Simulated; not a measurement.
# Dy6C2, PBE: a self-consistent calculation at fixed positions

Program: an electronic-structure code (development build), plane waves with its own PAW datasets. The cell is a known structure type with other elements put in, then strained and with its atoms displaced. It was generated, and needn't be a real material.

## Input

Lengths are in Å, energies in eV and positions fractional. Keys for the starting density, mixing and convergence are left out.

```yaml
crystal:
  lattice:
    - [5.111188, 0.015296, 0.128921]
    - [-2.542347, 4.467245, -0.002694]
    - [0.230385, 0.127453, 9.202219]
  atoms:
    - { symbol: Dy, position: [0.982211, 0.980941, 0.260908] }
    - { symbol: Dy, position: [0.976893, 0.974411, 0.761313] }
    - { symbol: Dy, position: [0.349476, 0.668121, 0.583349] }
    - { symbol: Dy, position: [0.665939, 0.338213, 0.092658] }
    - { symbol: Dy, position: [0.351718, 0.675909, 0.913597] }
    - { symbol: Dy, position: [0.641519, 0.280878, 0.413466] }
    - { symbol: C, position: [0.337588, 0.672966, 0.238796] }
    - { symbol: C, position: [0.671713, 0.343089, 0.755872] }
kpoints:
  mp_grid: { grid: [4, 4, 2], shift: [0.5, 0.0, 0.5] }
magnetization:
  spin_polarized: false
scf:
  occupations: { method: fermi_dirac }
  lower_state_search: "off"
hamiltonian:
  pseudopotentials: { kind: paw }
  xc: pbe
basis:
  ecutwfc: 420
```

## Result

- Free energy: -64107.5684 eV per cell, -8013.4461 eV per atom (its zero depends on the PAW datasets)
- Energy extrapolated to zero smearing: -64105.4558 eV per cell
- Valence electrons: 128
- k-points at the start of the run: 16
- Spin: not polarised

Electrons near each atom are the smooth valence density's integral over a sphere (radii in Å: Dy 1.40, C 1.06). The spheres may overlap, only waves up to 11 Å⁻¹ are summed, and the values aren't ionic charges.

| Atom | Electrons |
|---|---|
| Dy 1 | 17.90 |
| Dy 2 | 17.90 |
| Dy 3 | 17.95 |
| Dy 4 | 17.93 |
| Dy 5 | 17.96 |
| Dy 6 | 17.99 |
| C 7 | 3.20 |
| C 8 | 3.19 |

Long-wave Fourier components of the smooth valence density, as its integral over the cell times exp(-iG·r), in electrons:

| h k l | d, Å | Re | Im |
|---|---|---|---|
| 0 0 1 | 9.191 | -0.12 | -0.95 |
| 0 0 2 | 4.595 | -9.00 | 4.00 |
| 0 1 0 | 4.474 | 1.85 | 3.55 |
| 1 0 0 | 4.444 | -8.42 | 4.61 |
| 1 -1 0 | 4.426 | -2.75 | 1.94 |
| 1 0 1 | 4.094 | 21.5 | 1.16 |
| 0 1 1 | 4.066 | -27.3 | 0.59 |
| 1 -1 1 | 4.035 | -19.7 | 0.89 |
| 0 1 -1 | 3.980 | 19.8 | 3.95 |
| 1 -1 -1 | 3.942 | 23.3 | -3.78 |
| 1 0 -1 | 3.914 | -17.9 | 0.92 |
| 1 0 2 | 3.290 | -37.5 | -2.35 |
| 0 1 2 | 3.250 | -32.9 | 5.31 |
| 1 -1 2 | 3.236 | -37.0 | 4.08 |

This state isn't known to be the ground state.
